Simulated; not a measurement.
# SnRhS4Cu2, PBE0: a self-consistent calculation at fixed positions

Program: an electronic-structure code (development build), plane waves with its own PAW datasets. The cell is a known structure type with other elements put in, at an estimated volume. It was generated, and needn't be a real material.

## Input

Lengths are in Å, energies in eV and positions fractional. Keys for the starting density, mixing and convergence are left out.

```yaml
crystal:
  lattice:
    - [0.0, 5.487192, 0.0]
    - [5.487192, 0.0, 0.0]
    - [2.743596, 2.743596, -5.486073]
  atoms:
    - { symbol: Sn, position: [0.5, 0.5, 0.0] }
    - { symbol: Rh, position: [0.0, 0.0, 0.0] }
    - { symbol: S, position: [0.3753, 0.3753, 0.7336] }
    - { symbol: S, position: [0.6247, 0.1089, 0.2664] }
    - { symbol: S, position: [0.8911, 0.8911, 0.7336] }
    - { symbol: S, position: [0.1089, 0.6247, 0.2664] }
    - { symbol: Cu, position: [0.75, 0.25, 0.5] }
    - { symbol: Cu, position: [0.25, 0.75, 0.5] }
kpoints:
  mp_grid: { grid: [2, 2, 2], shift: [0, 0, 0] }
magnetization:
  spin_polarized: false
scf:
  occupations: { method: fermi_dirac, width: 0.0155 }
hamiltonian:
  pseudopotentials: { kind: paw }
  xc: pbe0
basis:
  ecutwfc: 420
```

## Result

The hybrid ran on the mesh above. Its free energy and density were then corrected to a 4×4×4 mesh, by adding the change that a PBE run showed between the two meshes.

- Free energy: -29292.9173 eV per cell, -3661.6147 eV per atom (its zero depends on the PAW datasets)
- Valence electrons: 93
- k-points at the start of the run: 4
- Spin: not polarised

Electrons near each atom are the smooth valence density's integral over a sphere (radii in Å: Sn 1.40, Rh 1.40, S 1.32, Cu 1.40). The spheres may overlap, only waves up to 11 Å⁻¹ are summed, and the values aren't ionic charges.

| Atom | Electrons |
|---|---|
| Sn 1 | 12.26 |
| Rh 2 | 16.26 |
| S 3 | 5.41 |
| S 4 | 5.41 |
| S 5 | 5.41 |
| S 6 | 5.41 |
| Cu 7 | 18.72 |
| Cu 8 | 18.72 |

Long-wave Fourier components of the smooth valence density, as its integral over the cell times exp(-iG·r), in electrons:

| h k l | d, Å | Re | Im |
|---|---|---|---|
| 0 0 1 | 5.486 | -10.6 | 0.00 |
| 0 1 0 | 4.908 | 3.78 | 0.00 |
| 0 1 1 | 4.908 | 3.78 | 0.00 |
| 1 0 0 | 4.908 | 3.78 | 0.00 |
| 1 0 1 | 4.908 | 3.78 | 0.00 |
| 1 1 1 | 3.880 | -9.78 | 0.00 |
| 1 -1 0 | 3.880 | -9.78 | 0.00 |
| 1 1 0 | 3.168 | 49.5 | 11.3 |
| 1 1 2 | 3.168 | 49.5 | -11.3 |
| 1 -1 1 | 3.168 | 49.5 | 11.3 |
| 1 -1 -1 | 3.168 | 49.5 | -11.3 |
| 0 1 2 | 3.043 | 2.29 | 0.00 |
| 0 1 -1 | 3.043 | 2.29 | 0.00 |
| 1 0 2 | 3.043 | 2.29 | 0.00 |

This state isn't known to be the ground state.
